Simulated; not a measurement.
# Ag2B2Sr, PBE0: a self-consistent calculation at fixed positions

Program: an electronic-structure code (development build), plane waves with its own PAW datasets. The cell is a known structure type with other elements put in, then strained and with its atoms displaced. It was generated, and needn't be a real material.

## Input

Lengths are in Å, energies in eV and positions fractional. Keys for the starting density, mixing and convergence are left out.

```yaml
crystal:
  lattice:
    - [-0.008667, 4.015423, 0.004863]
    - [4.036064, -0.008667, 0.006911]
    - [2.00547, 1.997588, -4.772249]
  atoms:
    - { symbol: Ag, position: [0.744431, 0.253714, 0.506883] }
    - { symbol: Ag, position: [0.252966, 0.750271, 0.507492] }
    - { symbol: B, position: [0.376127, 0.362135, 0.235807] }
    - { symbol: B, position: [0.618315, 0.619716, 0.766418] }
    - { symbol: Sr, position: [0.974017, 0.011872, 0.011406] }
kpoints:
  mp_grid: { grid: [3, 3, 3], shift: [0, 0, 0] }
magnetization:
  spin_polarized: false
scf:
  occupations: { method: fermi_dirac }
hamiltonian:
  pseudopotentials: { kind: paw }
  xc: pbe0
basis:
  ecutwfc: 420
```

## Result

The hybrid ran on the mesh above. Its free energy and density were then corrected to a 5×5×4 mesh, by adding the change that a PBE run showed between the two meshes.

- Free energy: -19041.7900 eV per cell, -3808.3580 eV per atom (its zero depends on the PAW datasets)
- Valence electrons: 54
- k-points at the start of the run: 14
- Spin: not polarised

Electrons near each atom are the smooth valence density's integral over a sphere (radii in Å: Ag 1.40, B 1.15, Sr 1.40). The spheres may overlap, only waves up to 11 Å⁻¹ are summed, and the values aren't ionic charges.

| Atom | Electrons |
|---|---|
| Ag 1 | 18.37 |
| Ag 2 | 18.38 |
| B 3 | 2.46 |
| B 4 | 2.48 |
| Sr 5 | 8.16 |

Long-wave Fourier components of the smooth valence density, as its integral over the cell times exp(-iG·r), in electrons:

| h k l | d, Å | Re | Im |
|---|---|---|---|
| 0 0 1 | 4.778 | -24.4 | 0.93 |
| 0 1 0 | 3.723 | 3.03 | -0.58 |
| 0 1 1 | 3.713 | 3.20 | -1.01 |
| 1 0 0 | 3.705 | 2.37 | 0.90 |
| 1 0 1 | 3.699 | 3.90 | 0.47 |
| 1 -1 0 | 2.853 | -17.7 | 0.41 |
| 1 1 1 | 2.841 | -17.5 | 1.44 |
| 0 1 -1 | 2.505 | 5.03 | 0.09 |
| 1 0 -1 | 2.498 | 5.11 | 0.89 |
| 0 1 2 | 2.496 | 4.28 | -0.70 |
| 1 0 2 | 2.493 | 3.91 | 0.13 |
| 1 -1 1 | 2.450 | 24.7 | 0.05 |
| 1 -1 -1 | 2.449 | 24.7 | 2.43 |
| 1 1 0 | 2.446 | 24.6 | 0.20 |

This state isn't known to be the ground state.
